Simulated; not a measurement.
# S2KCr, B3LYP: a self-consistent calculation at fixed positions

Program: an electronic-structure code (development build), plane waves with its own PAW datasets. The cell is strained, with displaced atoms. It was generated, and needn't be a real material.

## Input

Lengths are in Å, energies in eV and positions fractional. Keys for the starting density, mixing and convergence are left out.

```yaml
crystal:
  lattice:
    - [3.682805, -0.02274, -0.00738]
    - [-1.861096, 3.177439, -0.017356]
    - [-0.001258, -2.158086, 7.216286]
  atoms:
    - { symbol: S, position: [0.237961, 0.553034, 0.82319], spin: 0.0 }
    - { symbol: S, position: [0.807102, 0.506296, 0.207362], spin: 0.0 }
    - { symbol: K, position: [0.471338, 0.960935, 0.481859], spin: 0.0 }
    - { symbol: Cr, position: [0.918344, 0.930903, 0.003644], spin: 3.0 }
kpoints:
  mp_grid: { grid: [4, 4, 2], shift: [0, 0, 0] }
magnetization:
  spin_polarized: true
scf:
  occupations: { method: cold, width: 0.0564 }
hamiltonian:
  pseudopotentials: { kind: paw }
  xc: b3lyp
basis:
  ecutwfc: 420
```

## Result

The hybrid ran on the mesh above. Its free energy and density were then corrected to a 6×6×3 mesh, by adding the change that a BLYP run showed between the two meshes.

- Free energy: -6744.7735 eV per cell, -1686.1934 eV per atom (its zero depends on the PAW datasets)
- Valence electrons: 35
- k-points at the start of the run: 20
- Spin: collinear
- Total spin moment of the cell: about 3.0 μB

Electrons near each atom are the smooth valence density's integral over a sphere (radii in Å: S 1.32, K 1.40, Cr 1.40). The spheres may overlap, only waves up to 11 Å⁻¹ are summed, and the values aren't ionic charges. The spin moments are the program's own, from other spheres that don't overlap.

| Atom | Electrons | Spin moment, μB |
|---|---|---|
| S 1 | 5.41 | -0.09 |
| S 2 | 5.46 | -0.05 |
| K 3 | 7.93 | 0.00 |
| Cr 4 | 13.11 | 2.82 |

Long-wave Fourier components of the smooth valence density, as its integral over the cell times exp(-iG·r), in electrons:

| h k l | d, Å | Re | Im |
|---|---|---|---|
| 0 0 1 | 7.202 | 8.75 | -1.57 |
| 0 0 2 | 3.601 | 10.7 | 1.84 |
| 1 -1 0 | 3.165 | 2.19 | 0.99 |
| 0 1 -1 | 3.138 | 2.08 | 3.61 |
| 1 0 0 | 3.128 | 4.36 | 3.58 |
| 1 -1 1 | 3.071 | 8.96 | 1.07 |
| 1 0 -1 | 3.047 | 8.56 | 5.37 |
| 0 1 0 | 3.027 | 8.09 | 6.23 |
| 1 -1 -1 | 2.750 | 16.7 | 0.54 |
| 0 1 -2 | 2.747 | 16.2 | 4.16 |
| 1 0 1 | 2.719 | 16.4 | 4.42 |
| 1 -1 2 | 2.576 | 2.74 | -0.17 |
| 1 0 -2 | 2.566 | -0.38 | 4.52 |
| 0 1 1 | 2.538 | 1.83 | 2.43 |

This state isn't known to be the ground state. A hybrid can settle in a wrong state on a partly filled d or f shell, so these values are doubtful.
